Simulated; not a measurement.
# Os2Si2La, r2SCAN: a self-consistent calculation at fixed positions

Program: an electronic-structure code (development build), plane waves with its own PAW datasets. The cell is strained, with displaced atoms. It was generated, and needn't be a real material.

## Input

Lengths are in Å, energies in eV and positions fractional. Keys for the starting density, mixing and convergence are left out.

```yaml
crystal:
  lattice:
    - [-0.010087, 4.275665, 0.003351]
    - [4.258869, -0.010087, -0.016071]
    - [2.143642, 2.128774, -5.155558]
  atoms:
    - { symbol: Os, position: [0.760143, 0.245853, 0.498115] }
    - { symbol: Os, position: [0.23932, 0.746776, 0.503943] }
    - { symbol: Si, position: [0.382683, 0.3614, 0.246999] }
    - { symbol: Si, position: [0.631689, 0.627666, 0.7465] }
    - { symbol: La, position: [0.009151, 0.010309, 0.988809] }
kpoints:
  mp_grid: { grid: [5, 5, 4], shift: [0.5, 0.0, 0.0] }
magnetization:
  spin_polarized: false
scf:
  occupations: { method: fermi_dirac }
  lower_state_search: "off"
hamiltonian:
  pseudopotentials: { kind: paw }
  xc: r2scan
basis:
  ecutwfc: 500
```

## Result

- Free energy: -30341.4306 eV per cell, -6068.2861 eV per atom (its zero depends on the PAW datasets)
- Energy extrapolated to zero smearing: -30341.3799 eV per cell
- Valence electrons: 51
- k-points at the start of the run: 51
- Spin: not polarised

Electrons near each atom are the smooth valence density's integral over a sphere (radii in Å: Os 1.40, Si 1.40, La 1.40). The spheres may overlap, only waves up to 11 Å⁻¹ are summed, and the values aren't ionic charges.

| Atom | Electrons |
|---|---|
| Os 1 | 14.92 |
| Os 2 | 14.93 |
| Si 3 | 3.73 |
| Si 4 | 3.81 |
| La 5 | 8.20 |

Long-wave Fourier components of the smooth valence density, as its integral over the cell times exp(-iG·r), in electrons:

| h k l | d, Å | Re | Im |
|---|---|---|---|
| 0 0 1 | 5.149 | -18.8 | 0.71 |
| 1 0 0 | 3.951 | 4.64 | -0.21 |
| 1 0 1 | 3.947 | 2.08 | 0.15 |
| 0 1 1 | 3.946 | 2.52 | -0.14 |
| 0 1 0 | 3.925 | 3.34 | -0.47 |
| 1 -1 0 | 3.025 | -12.1 | 0.23 |
| 1 1 1 | 3.010 | -12.1 | -0.53 |
| 0 1 2 | 2.683 | 4.83 | 0.32 |
| 1 0 -1 | 2.679 | 2.86 | -0.49 |
| 1 0 2 | 2.675 | 4.69 | 0.25 |
| 0 1 -1 | 2.663 | 4.43 | -0.40 |
| 1 -1 -1 | 2.615 | 18.5 | -0.41 |
| 1 1 2 | 2.603 | 18.5 | 0.24 |
| 1 -1 1 | 2.601 | 18.3 | -0.19 |

This state isn't known to be the ground state.
